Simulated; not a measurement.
# Cs2NiCl4, r2SCAN +U: a self-consistent calculation at fixed positions

Program: an electronic-structure code (development build), plane waves with its own PAW datasets. The cell is a known structure type with other elements put in, then strained and with its atoms displaced. It was generated, and needn't be a real material.

## Input

Lengths are in Å, energies in eV and positions fractional. Keys for the starting density, mixing and convergence are left out.

```yaml
crystal:
  lattice:
    - [7.366238, 0.010962, 0.018608]
    - [0.010962, 7.389716, 0.002724]
    - [0.011741, 0.001719, 4.669251]
  atoms:
    - { symbol: Cs, position: [0.017314, 0.475284, 0.570019], spin: 0.0 }
    - { symbol: Cs, position: [0.489679, 0.045027, 0.4915], spin: 0.0 }
    - { symbol: Ni, position: [0.961839, 0.029621, 0.005314], spin: 2.0 }
    - { symbol: Cl, position: [0.183295, 0.237157, 0.998239], spin: 0.0 }
    - { symbol: Cl, position: [0.722283, 0.234679, 0.984858], spin: 0.0 }
    - { symbol: Cl, position: [0.783488, 0.728335, 0.957051], spin: 0.0 }
    - { symbol: Cl, position: [0.265798, 0.813027, 0.027237], spin: 0.0 }
kpoints:
  mp_grid: { grid: [3, 3, 4], shift: [0.5, 0.5, 0.5] }
magnetization:
  spin_polarized: true
scf:
  occupations: { method: fermi_dirac }
hamiltonian:
  pseudopotentials: { kind: paw }
  xc: r2scan
  hubbard:
    projectors: all-electron-ortho-atomic
    sites: [{ species: Ni, l: d, u_eff: 2.6 }]
    double_counting: amf
basis:
  ecutwfc: 500
```

## Result

- Free energy: -21562.4155 eV per cell, -3080.3451 eV per atom (its zero depends on the PAW datasets)
- Energy extrapolated to zero smearing: -21562.4154 eV per cell
- Valence electrons: 64
- k-points at the start of the run: 18
- Spin: collinear
- Total spin moment of the cell: about 2.0 μB

Electrons near each atom are the smooth valence density's integral over a sphere (radii in Å: Cs 1.40, Ni 1.38, Cl 1.28). The spheres may overlap, only waves up to 11 Å⁻¹ are summed, and the values aren't ionic charges. The spin moments are the program's own, from other spheres that don't overlap.

| Atom | Electrons | Spin moment, μB |
|---|---|---|
| Cs 1 | 6.72 | 0.00 |
| Cs 2 | 6.70 | 0.00 |
| Ni 3 | 16.91 | 1.71 |
| Cl 4 | 6.30 | 0.04 |
| Cl 5 | 6.25 | 0.04 |
| Cl 6 | 6.18 | 0.03 |
| Cl 7 | 6.19 | 0.06 |

Eigenvalues of the Hubbard occupation matrices (spin up; spin down):

- Ni 3 3d: 0.99 1.00 1.00 1.00 1.00; 0.03 0.22 0.99 1.00 1.00

Long-wave Fourier components of the smooth valence density, as its integral over the cell times exp(-iG·r), in electrons:

| h k l | d, Å | Re | Im |
|---|---|---|---|
| 0 1 0 | 7.390 | 19.0 | -6.56 |
| 1 0 0 | 7.366 | 18.4 | 3.05 |
| 1 1 0 | 5.225 | 3.76 | -1.69 |
| 1 -1 0 | 5.209 | 2.48 | 3.90 |
| 0 0 1 | 4.669 | 26.5 | 2.60 |
| 1 0 1 | 3.953 | 14.4 | 6.41 |
| 0 1 1 | 3.949 | 16.6 | -4.43 |
| 0 1 -1 | 3.946 | 16.2 | 1.69 |
| 1 0 -1 | 3.935 | 18.7 | 2.39 |
| 0 2 0 | 3.695 | 4.53 | -5.88 |
| 2 0 0 | 3.683 | 5.28 | 4.09 |
| 1 1 1 | 3.489 | 21.2 | -5.88 |
| 1 -1 1 | 3.482 | 19.5 | 4.40 |
| 1 1 -1 | 3.474 | 21.9 | 0.82 |

This state isn't known to be the ground state.
